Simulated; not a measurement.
# BaF6PHSnGaCa, r2SCAN: a self-consistent calculation at fixed positions

Program: an electronic-structure code (development build), plane waves with its own PAW datasets. The cell is a stack of two films. It was generated, and needn't be a real material.

## Input

Lengths are in Å, energies in eV and positions fractional. Keys for the starting density, mixing and convergence are left out.

```yaml
crystal:
  lattice:
    - [4.635155, 0.017621, -0.000337]
    - [-0.36114, -4.907731, 0.003902]
    - [-0.000652, -0.007087, 8.94643]
  atoms:
    - { symbol: Ba, position: [0.569551, 0.799976, 0.374381] }
    - { symbol: F, position: [0.394693, 0.229996, 0.248846] }
    - { symbol: F, position: [0.000723, 0.591575, 0.250425] }
    - { symbol: F, position: [0.431726, 0.66166, 0.033614] }
    - { symbol: F, position: [0.770604, 0.360681, 0.51861] }
    - { symbol: F, position: [0.87417, 0.09602, 0.149437] }
    - { symbol: F, position: [0.125092, 0.992434, 0.515057] }
    - { symbol: P, position: [0.153412, 0.368614, 0.107453] }
    - { symbol: H, position: [0.080962, 0.362407, 0.639218] }
    - { symbol: Sn, position: [0.058217, 0.858931, 0.9197] }
    - { symbol: Ga, position: [0.046477, 0.003287, 0.642129] }
    - { symbol: Ca, position: [0.586057, 0.431839, 0.787361] }
kpoints:
  mp_grid: { grid: [4, 4, 2], shift: [0.0, 0.0, 0.5] }
magnetization:
  spin_polarized: false
scf:
  occupations: { method: fermi_dirac }
  lower_state_search: "off"
hamiltonian:
  pseudopotentials: { kind: paw }
  xc: r2scan
basis:
  ecutwfc: 500
```

## Result

- Free energy: -23239.1817 eV per cell, -1936.5985 eV per atom (its zero depends on the PAW datasets)
- Energy extrapolated to zero smearing: -23239.1400 eV per cell
- Valence electrons: 95
- k-points at the start of the run: 16
- Spin: not polarised

Electrons near each atom are the smooth valence density's integral over a sphere (radii in Å: Ba 1.40, F 0.96, P 1.39, H 0.66, Sn 1.40, Ga 1.40, Ca 1.40). The spheres may overlap, only waves up to 11 Å⁻¹ are summed, and the values aren't ionic charges.

| Atom | Electrons |
|---|---|
| Ba 1 | 7.31 |
| F 2 | 6.74 |
| F 3 | 6.74 |
| F 4 | 6.74 |
| F 5 | 6.70 |
| F 6 | 6.75 |
| F 7 | 8.09 |
| P 8 | 5.11 |
| H 9 | 0.64 |
| Sn 10 | 12.24 |
| Ga 11 | 16.39 |
| Ca 12 | 8.29 |

Long-wave Fourier components of the smooth valence density, as its integral over the cell times exp(-iG·r), in electrons:

| h k l | d, Å | Re | Im |
|---|---|---|---|
| 0 0 1 | 8.946 | -0.28 | -2.39 |
| 0 1 0 | 4.906 | 9.92 | 2.38 |
| 1 0 0 | 4.621 | 16.7 | -3.62 |
| 0 0 2 | 4.473 | 0.84 | -7.31 |
| 0 1 1 | 4.305 | -8.85 | 15.1 |
| 0 1 -1 | 4.299 | -4.95 | 3.40 |
| 1 0 -1 | 4.106 | -3.40 | -11.9 |
| 1 0 1 | 4.106 | -3.05 | 1.35 |
| 1 -1 0 | 3.502 | 15.4 | -13.6 |
| 0 1 2 | 3.308 | -5.50 | 1.87 |
| 0 1 -2 | 3.303 | 19.9 | 16.9 |
| 1 -1 -1 | 3.262 | -12.4 | -4.42 |
| 1 -1 1 | 3.260 | 12.4 | 19.2 |
| 1 1 0 | 3.241 | 26.4 | -5.13 |

This state isn't known to be the ground state.
